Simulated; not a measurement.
# Te8P2, B3LYP5: a self-consistent calculation at fixed positions

Program: an electronic-structure code (development build), plane waves with its own PAW datasets. The cell is a known structure type with other elements put in, at an estimated volume. It was generated, and needn't be a real material.

## Input

Lengths are in Å, energies in eV and positions fractional. Keys for the starting density, mixing and convergence are left out.

```yaml
crystal:
  lattice:
    - [6.321322, 0.0, 0.0]
    - [0.0, 6.321322, 0.0]
    - [0.0, 0.0, 6.793712]
  atoms:
    - { symbol: Te, position: [0.23566, 0.0916, 0.0] }
    - { symbol: Te, position: [0.9084, 0.23566, 0.0] }
    - { symbol: Te, position: [0.76434, 0.9084, 0.0] }
    - { symbol: Te, position: [0.0916, 0.76434, 0.0] }
    - { symbol: Te, position: [0.23566, 0.9084, 0.5] }
    - { symbol: Te, position: [0.9084, 0.76434, 0.5] }
    - { symbol: Te, position: [0.76434, 0.0916, 0.5] }
    - { symbol: Te, position: [0.0916, 0.23566, 0.5] }
    - { symbol: P, position: [0.0, 0.0, 0.25] }
    - { symbol: P, position: [0.0, 0.0, 0.75] }
kpoints:
  mp_grid: { grid: [2, 2, 2], shift: [0, 0, 0] }
magnetization:
  spin_polarized: false
scf:
  occupations: { method: fermi_dirac, width: 0.0109 }
hamiltonian:
  pseudopotentials: { kind: paw }
  xc: b3lyp5
basis:
  ecutwfc: 420
```

## Result

The hybrid ran on the mesh above. Its free energy and density were then corrected to a 3×3×3 mesh, by adding the change that a BLYP run showed between the two meshes.

- Free energy: -57383.4725 eV per cell, -5738.3473 eV per atom (its zero depends on the PAW datasets)
- Valence electrons: 138
- k-points at the start of the run: 6
- Spin: not polarised

Electrons near each atom are the smooth valence density's integral over a sphere (radii in Å: Te 1.40, P 1.39). The spheres may overlap, only waves up to 11 Å⁻¹ are summed, and the values aren't ionic charges.

| Atom | Electrons |
|---|---|
| Te 1 | 15.17 |
| Te 2 | 15.17 |
| Te 3 | 15.17 |
| Te 4 | 15.17 |
| Te 5 | 15.17 |
| Te 6 | 15.17 |
| Te 7 | 15.17 |
| Te 8 | 15.17 |
| P 9 | 6.61 |
| P 10 | 6.61 |

Long-wave Fourier components of the smooth valence density, as its integral over the cell times exp(-iG·r), in electrons:

| h k l | d, Å | Re | Im |
|---|---|---|---|
| 0 1 0 | 6.321 | 59.5 | 0.00 |
| 1 0 0 | 6.321 | 59.5 | 0.00 |
| 1 1 0 | 4.470 | 13.7 | 0.00 |
| 1 -1 0 | 4.470 | 13.7 | 0.00 |
| 0 0 2 | 3.397 | 78.0 | 0.00 |
| 0 2 0 | 3.161 | -18.7 | 0.00 |
| 2 0 0 | 3.161 | -18.7 | 0.00 |
| 0 1 2 | 2.992 | 31.1 | 0.00 |
| 0 1 -2 | 2.992 | 31.1 | 0.00 |
| 1 0 2 | 2.992 | 31.1 | 0.00 |
| 1 0 -2 | 2.992 | 31.1 | 0.00 |
| 1 2 0 | 2.827 | -24.9 | 0.00 |
| 1 -2 0 | 2.827 | -24.9 | 0.00 |
| 2 1 0 | 2.827 | -24.9 | 0.00 |

This state isn't known to be the ground state.
